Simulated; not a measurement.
# S2Br6Mn, a composed functional: a self-consistent calculation at fixed positions

Program: an electronic-structure code (development build), plane waves with its own PAW datasets. The cell is a crystal's, with a point defect. It was generated, and needn't be a real material.

## Input

Lengths are in Å, energies in eV and positions fractional. Keys for the starting density, mixing and convergence are left out.

```yaml
crystal:
  lattice:
    - [3.927361, 6.640467, -0.065002]
    - [-4.007043, 6.686472, -0.078323]
    - [0.00756, -0.046961, 4.427674]
  atoms:
    - { symbol: S, position: [0.330681, 0.335782, 0.230342] }
    - { symbol: S, position: [0.672261, 0.665866, 0.733548] }
    - { symbol: Br, position: [0.386831, 0.939589, 0.223626] }
    - { symbol: Br, position: [0.083358, 0.307792, 0.812886] }
    - { symbol: Br, position: [0.684885, 0.436051, 0.170604] }
    - { symbol: Br, position: [0.622467, 0.058748, 0.739956] }
    - { symbol: Br, position: [0.916375, 0.670236, 0.280156] }
    - { symbol: Br, position: [0.322367, 0.580516, 0.81954] }
    - { symbol: Mn, position: [0.992068, 0.05625, 0.493999] }
kpoints:
  mp_grid: { grid: [3, 3, 4], shift: [0.5, 0.0, 0.5] }
magnetization:
  spin_polarized: false
scf:
  occupations: { method: fermi_dirac }
  lower_state_search: "off"
hamiltonian:
  pseudopotentials: { kind: paw }
  xc: { exchange: { rpw86: 0.9, b88: 0.1 }, correlation: lyp }
basis:
  ecutwfc: 420
```

## Result

- Free energy: -22639.2712 eV per cell, -2515.4746 eV per atom (its zero depends on the PAW datasets)
- Energy extrapolated to zero smearing: -22638.9807 eV per cell
- Valence electrons: 69
- k-points at the start of the run: 18
- Spin: not polarised

Electrons near each atom are the smooth valence density's integral over a sphere (radii in Å: S 1.32, Br 1.40, Mn 1.40). The spheres may overlap, only waves up to 11 Å⁻¹ are summed, and the values aren't ionic charges.

| Atom | Electrons |
|---|---|
| S 1 | 4.85 |
| S 2 | 4.86 |
| Br 3 | 5.91 |
| Br 4 | 5.94 |
| Br 5 | 5.93 |
| Br 6 | 5.90 |
| Br 7 | 5.90 |
| Br 8 | 5.90 |
| Mn 9 | 13.65 |

Long-wave Fourier components of the smooth valence density, as its integral over the cell times exp(-iG·r), in electrons:

| h k l | d, Å | Re | Im |
|---|---|---|---|
| 0 1 0 | 6.852 | 3.22 | -4.45 |
| 1 0 0 | 6.782 | 5.40 | 1.10 |
| 1 1 0 | 6.662 | 2.19 | -5.17 |
| 0 0 1 | 4.427 | -6.72 | -0.53 |
| 1 -1 0 | 3.967 | 10.7 | 4.80 |
| 1 2 0 | 3.895 | 6.28 | -6.53 |
| 2 1 0 | 3.856 | 9.81 | -3.79 |
| 0 1 -1 | 3.742 | -14.3 | 1.39 |
| 1 1 -1 | 3.724 | -7.56 | 1.11 |
| 1 0 -1 | 3.721 | -11.5 | -2.03 |
| 0 1 1 | 3.695 | -13.0 | 2.03 |
| 1 0 1 | 3.693 | -13.7 | -3.25 |
| 1 1 1 | 3.651 | -10.3 | 2.19 |
| 0 2 0 | 3.426 | 10.3 | -8.20 |

This state isn't known to be the ground state.
